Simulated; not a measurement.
# Ge3LaCo, a composed functional: a self-consistent calculation at fixed positions

Program: an electronic-structure code (development build), plane waves with its own PAW datasets. The cell is a crystal's, with a point defect. It was generated, and needn't be a real material.

## Input

Lengths are in Å, energies in eV and positions fractional. Keys for the starting density, mixing and convergence are left out.

```yaml
crystal:
  lattice:
    - [0.003313, 4.243397, 0.060692]
    - [4.209354, 0.003313, 0.007412]
    - [2.097926, 2.054511, -4.826767]
  atoms:
    - { symbol: Ge, position: [0.759435, 0.766634, 0.432415], spin: 0.0 }
    - { symbol: La, position: [0.334365, 0.333409, 0.329214], spin: 0.0 }
    - { symbol: Ge, position: [0.614539, 0.105453, 0.81282], spin: 0.0 }
    - { symbol: Co, position: [0.097331, 0.674606, 0.781617], spin: 3.0 }
    - { symbol: Ge, position: [0.012214, 0.980867, 0.980921], spin: 0.0 }
kpoints:
  mp_grid: { grid: [5, 5, 4], shift: [0, 0, 0] }
magnetization:
  spin_polarized: true
scf:
  occupations: { method: gaussian, width: 0.1112 }
hamiltonian:
  pseudopotentials: { kind: paw }
  xc:
    exchange: hjs_pbesol
    correlation: pbesol
    exx: { coeff: 0.185, omega: 0.292 }
basis:
  ecutwfc: 420
```

## Result

- Free energy: -24067.9090 eV per cell, -4813.5818 eV per atom (its zero depends on the PAW datasets)
- Energy extrapolated to zero smearing: -24067.9027 eV per cell
- Valence electrons: 70
- k-points at the start of the run: 51
- Spin: collinear
- Total spin moment of the cell: about 0.7 μB

Electrons near each atom are the smooth valence density's integral over a sphere (radii in Å: Ge 1.40, La 1.40, Co 1.39). The spheres may overlap, only waves up to 11 Å⁻¹ are summed, and the values aren't ionic charges. The spin moments are the program's own, from other spheres that don't overlap.

| Atom | Electrons | Spin moment, μB |
|---|---|---|
| Ge 1 | 13.28 | -0.01 |
| La 2 | 8.32 | -0.04 |
| Ge 3 | 13.24 | -0.01 |
| Co 4 | 17.07 | 0.91 |
| Ge 5 | 14.12 | -0.02 |

Long-wave Fourier components of the smooth valence density, as the integral over the cell of the density times exp(-iG·r), in electrons:

| h k l | d, Å | Re | Im |
|---|---|---|---|
| 0 0 1 | 4.859 | 5.03 | 15.9 |
| 1 0 0 | 3.929 | 12.1 | 4.23 |
| 0 1 0 | 3.868 | 11.4 | 13.1 |
| 0 1 1 | 3.858 | 7.06 | -1.36 |
| 1 0 1 | 3.848 | 12.3 | 0.06 |
| 1 1 1 | 2.990 | 1.42 | 10.4 |
| 1 -1 0 | 2.986 | 2.25 | -6.91 |
| 1 0 -1 | 2.611 | 5.75 | -12.0 |
| 1 1 0 | 2.573 | -1.30 | 24.5 |
| 0 1 -1 | 2.572 | 14.0 | -8.97 |
| 1 -1 -1 | 2.564 | -11.5 | 20.3 |
| 0 1 2 | 2.563 | 4.90 | 6.85 |
| 1 0 2 | 2.540 | -0.36 | 8.73 |
| 1 -1 1 | 2.524 | -0.89 | -25.8 |

This state isn't known to be the ground state.
